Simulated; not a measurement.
# Ba2WO6Fe, PBE +U: a self-consistent calculation at fixed positions

Program: an electronic-structure code (development build), plane waves with its own PAW datasets. The cell is a slab in vacuum. It was generated, and needn't be a real material.

## Input

Lengths are in Å, energies in eV and positions fractional. Keys for the starting density, mixing and convergence are left out.

```yaml
crystal:
  lattice:
    - [5.786573, 0.0, 0.0]
    - [-2.722637, 4.89597, 0.0]
    - [0.0, 0.0, 20.588067]
  atoms:
    - { symbol: Ba, position: [0.55986, 0.401587, 0.52855325] }
    - { symbol: Ba, position: [0.198811, 0.788815, 0.42212184] }
    - { symbol: W, position: [0.872097, 0.080384, 0.47471529], spin: 1.0 }
    - { symbol: O, position: [0.009334, 0.94531, 0.5363875] }
    - { symbol: O, position: [0.197431, 0.306679, 0.41286052] }
    - { symbol: O, position: [0.688378, 0.266002, 0.41489481] }
    - { symbol: O, position: [0.501426, 0.886673, 0.52154229] }
    - { symbol: O, position: [0.058388, 0.414485, 0.53181564] }
    - { symbol: O, position: [0.750384, 0.814482, 0.4185791] }
    - { symbol: Fe, position: [0.207946, 0.783147, 0.58713948], spin: -4.0 }
kpoints:
  mp_grid: { grid: [4, 4, 1], shift: [0.5, 0.5, 0.0] }
magnetization:
  spin_polarized: true
scf:
  occupations: { method: cold, width: 0.0526 }
hamiltonian:
  pseudopotentials: { kind: paw }
  xc: pbe
  hubbard:
    projectors: all-electron-ortho-atomic
    sites:
      - { species: Fe, l: d, u: 3.42, j: 0.81 }
      - { species: W, l: d, u: 4.24, j: 0.43 }
efield:
  axis: 3
  dipole_correction: true
basis:
  ecutwfc: 420
```

## Result

- Free energy: -30165.7434 eV per cell, -3016.5743 eV per atom (its zero depends on the PAW datasets)
- Energy extrapolated to zero smearing: -30165.7434 eV per cell
- Valence electrons: 86
- k-points at the start of the run: 8
- Spin: collinear
- Total spin moment of the cell: about -4.0 μB

Electrons near each atom are the smooth valence density's integral over a sphere (radii in Å: Ba 1.40, W 1.40, O 0.95, Fe 1.40). The spheres may overlap, only waves up to 11 Å⁻¹ are summed, and the values aren't ionic charges. The spin moments are the program's own, from other spheres that don't overlap.

| Atom | Electrons | Spin moment, μB |
|---|---|---|
| Ba 1 | 7.40 | 0.00 |
| Ba 2 | 7.40 | 0.00 |
| W 3 | 13.31 | -0.01 |
| O 4 | 5.77 | -0.04 |
| O 5 | 5.52 | 0.02 |
| O 6 | 5.51 | 0.09 |
| O 7 | 5.67 | -0.08 |
| O 8 | 5.65 | -0.07 |
| O 9 | 5.77 | -0.01 |
| Fe 10 | 15.17 | -3.17 |

Long-wave Fourier components of the smooth valence density, as its integral over the cell times exp(-iG·r), in electrons:

| h k l | d, Å | Re | Im |
|---|---|---|---|
| 0 0 1 | 20.588 | -78.3 | -2.62 |
| 0 0 2 | 10.294 | 57.9 | 3.83 |
| 0 0 3 | 6.863 | -31.3 | -2.80 |
| 0 0 4 | 5.147 | 6.30 | -0.34 |
| 1 0 0 | 5.057 | 11.8 | -6.28 |
| 1 0 1 | 4.911 | -2.90 | 4.83 |
| 1 0 -1 | 4.911 | -18.7 | 3.92 |
| 1 -1 0 | 4.905 | -9.43 | 4.09 |
| 0 1 0 | 4.896 | 12.5 | 7.61 |
| 1 -1 1 | 4.772 | 12.5 | -10.9 |
| 1 -1 -1 | 4.772 | 2.95 | 1.19 |
| 0 1 1 | 4.763 | -19.5 | -6.41 |
| 0 1 -1 | 4.763 | -4.08 | -5.50 |
| 1 0 2 | 4.539 | -5.51 | -0.14 |

This state isn't known to be the ground state.
